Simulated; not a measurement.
# Pd2LaAl3, PBE: a self-consistent calculation at fixed positions

Program: an electronic-structure code (development build), plane waves with its own PAW datasets. The cell is strained, with displaced atoms. It was generated, and needn't be a real material.

## Input

Lengths are in Å, energies in eV and positions fractional. Keys for the starting density, mixing and convergence are left out.

```yaml
crystal:
  lattice:
    - [5.413462, -0.047789, 0.059264]
    - [-2.748118, 4.921725, 0.023161]
    - [0.045476, 0.046778, 4.296278]
  atoms:
    - { symbol: Pd, position: [0.313616, 0.635434, 0.026628] }
    - { symbol: Pd, position: [0.618209, 0.297459, 0.990529] }
    - { symbol: La, position: [0.008384, 0.968583, 0.991778] }
    - { symbol: Al, position: [0.513575, 0.008601, 0.487026] }
    - { symbol: Al, position: [0.471669, 0.48595, 0.541404] }
    - { symbol: Al, position: [0.98965, 0.461307, 0.541249] }
kpoints:
  mp_grid: { grid: [4, 4, 4], shift: [0.0, 0.5, 0.0] }
magnetization:
  spin_polarized: false
scf:
  occupations: { method: fermi_dirac }
  lower_state_search: "off"
hamiltonian:
  pseudopotentials: { kind: paw }
  xc: pbe
basis:
  ecutwfc: 420
```

## Result

- Free energy: -21812.7979 eV per cell, -3635.4663 eV per atom (its zero depends on the PAW datasets)
- Energy extrapolated to zero smearing: -21812.7487 eV per cell
- Valence electrons: 56
- k-points at the start of the run: 32
- Spin: not polarised

Electrons near each atom are the smooth valence density's integral over a sphere (radii in Å: Pd 1.40, La 1.40, Al 1.40). The spheres may overlap, only waves up to 11 Å⁻¹ are summed, and the values aren't ionic charges.

| Atom | Electrons |
|---|---|
| Pd 1 | 17.42 |
| Pd 2 | 17.46 |
| La 3 | 8.23 |
| Al 4 | 2.20 |
| Al 5 | 2.28 |
| Al 6 | 2.24 |

Long-wave Fourier components of the smooth valence density, as the integral over the cell of the density times exp(-iG·r), in electrons:

| h k l | d, Å | Re | Im |
|---|---|---|---|
| 0 1 0 | 4.896 | -8.98 | -2.34 |
| 1 -1 0 | 4.772 | -7.75 | -1.29 |
| 1 0 0 | 4.702 | -11.4 | -4.09 |
| 0 0 1 | 4.295 | 31.1 | -0.61 |
| 0 1 1 | 3.264 | -4.30 | -0.52 |
| 1 0 1 | 3.219 | -11.0 | -2.58 |
| 1 -1 1 | 3.206 | -3.06 | -0.63 |
| 0 1 -1 | 3.194 | -8.87 | -2.42 |
| 1 -1 -1 | 3.179 | -8.11 | -2.31 |
| 1 0 -1 | 3.125 | -6.33 | -3.54 |
| 1 -2 0 | 2.817 | 24.3 | -6.27 |
| 1 1 0 | 2.774 | 22.8 | 9.50 |
| 2 -1 0 | 2.706 | 23.3 | 3.51 |
| 0 2 0 | 2.448 | -6.54 | -3.11 |

This state isn't known to be the ground state.
